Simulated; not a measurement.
# Sr2GaTaO6, PBE: a self-consistent calculation at fixed positions

Program: an electronic-structure code (development build), plane waves with its own PAW datasets. The cell matches entry 2100516 of the Crystallography Open Database, at 1.044 times its volume per atom.

## Input

Lengths are in Å, energies in eV and positions fractional. Keys for the starting density, mixing and convergence are left out.

```yaml
crystal:
  lattice:
    - [0.0, 5.655569, 0.0]
    - [5.655569, 0.0, 0.0]
    - [2.827785, 2.827785, -4.004211]
  atoms:
    - { symbol: Sr, position: [0.75, 0.25, 0.5] }
    - { symbol: Sr, position: [0.25, 0.75, 0.5] }
    - { symbol: Ga, position: [0.0, 0.0, 0.0] }
    - { symbol: Ta, position: [0.5, 0.5, 0.0] }
    - { symbol: O, position: [0.2499, 0.2499, 0.5002] }
    - { symbol: O, position: [0.7501, 0.7501, 0.4998] }
    - { symbol: O, position: [0.2327, 0.2671, 0.0] }
    - { symbol: O, position: [0.2671, 0.7673, 0.0] }
    - { symbol: O, position: [0.7673, 0.7329, 0.0] }
    - { symbol: O, position: [0.7329, 0.2327, 0.0] }
kpoints:
  mp_grid: { grid: [4, 4, 5], shift: [0.0, 0.0, 0.0] }
magnetization:
  spin_polarized: false
scf:
  occupations: { method: fermi_dirac, width: 0.0477 }
  lower_state_search: "off"
hamiltonian:
  pseudopotentials: { kind: paw }
  xc: pbe
basis:
  ecutwfc: 420
```

## Result

- Free energy: -24220.9651 eV per cell, -2422.0965 eV per atom (its zero depends on the PAW datasets)
- Energy extrapolated to zero smearing: -24220.9651 eV per cell
- Valence electrons: 82
- k-points at the start of the run: 42
- Spin: not polarised

Electrons near each atom are the smooth valence density's integral over a sphere (radii in Å: Sr 1.40, Ga 1.40, Ta 1.40, O 0.95). The spheres may overlap, only waves up to 11 Å⁻¹ are summed, and the values aren't ionic charges.

| Atom | Electrons |
|---|---|
| Sr 1 | 7.99 |
| Sr 2 | 7.99 |
| Ga 3 | 12.76 |
| Ta 4 | 11.79 |
| O 5 | 5.74 |
| O 6 | 5.74 |
| O 7 | 5.74 |
| O 8 | 5.74 |
| O 9 | 5.74 |
| O 10 | 5.74 |

Long-wave Fourier components of the smooth valence density, as the integral over the cell of the density times exp(-iG·r), in electrons:

| h k l | d, Å | Re | Im |
|---|---|---|---|
| 0 1 0 | 4.620 | 1.51 | 0.00 |
| 0 1 1 | 4.620 | 1.51 | 0.00 |
| 1 0 0 | 4.620 | 1.51 | 0.00 |
| 1 0 1 | 4.620 | 1.51 | 0.00 |
| 0 0 1 | 4.004 | 16.7 | 0.00 |
| 1 1 1 | 3.999 | 16.4 | 0.00 |
| 1 -1 0 | 3.999 | 16.4 | 0.00 |
| 1 1 0 | 2.830 | 14.4 | 0.00 |
| 1 1 2 | 2.830 | 14.4 | 0.00 |
| 1 -1 -1 | 2.830 | 14.4 | 0.00 |
| 1 -1 1 | 2.830 | 14.4 | 0.00 |
| 0 2 1 | 2.828 | 15.0 | 0.00 |
| 2 0 1 | 2.828 | 15.0 | 0.00 |
| 0 1 2 | 2.414 | 3.13 | 0.00 |

This state isn't known to be the ground state.
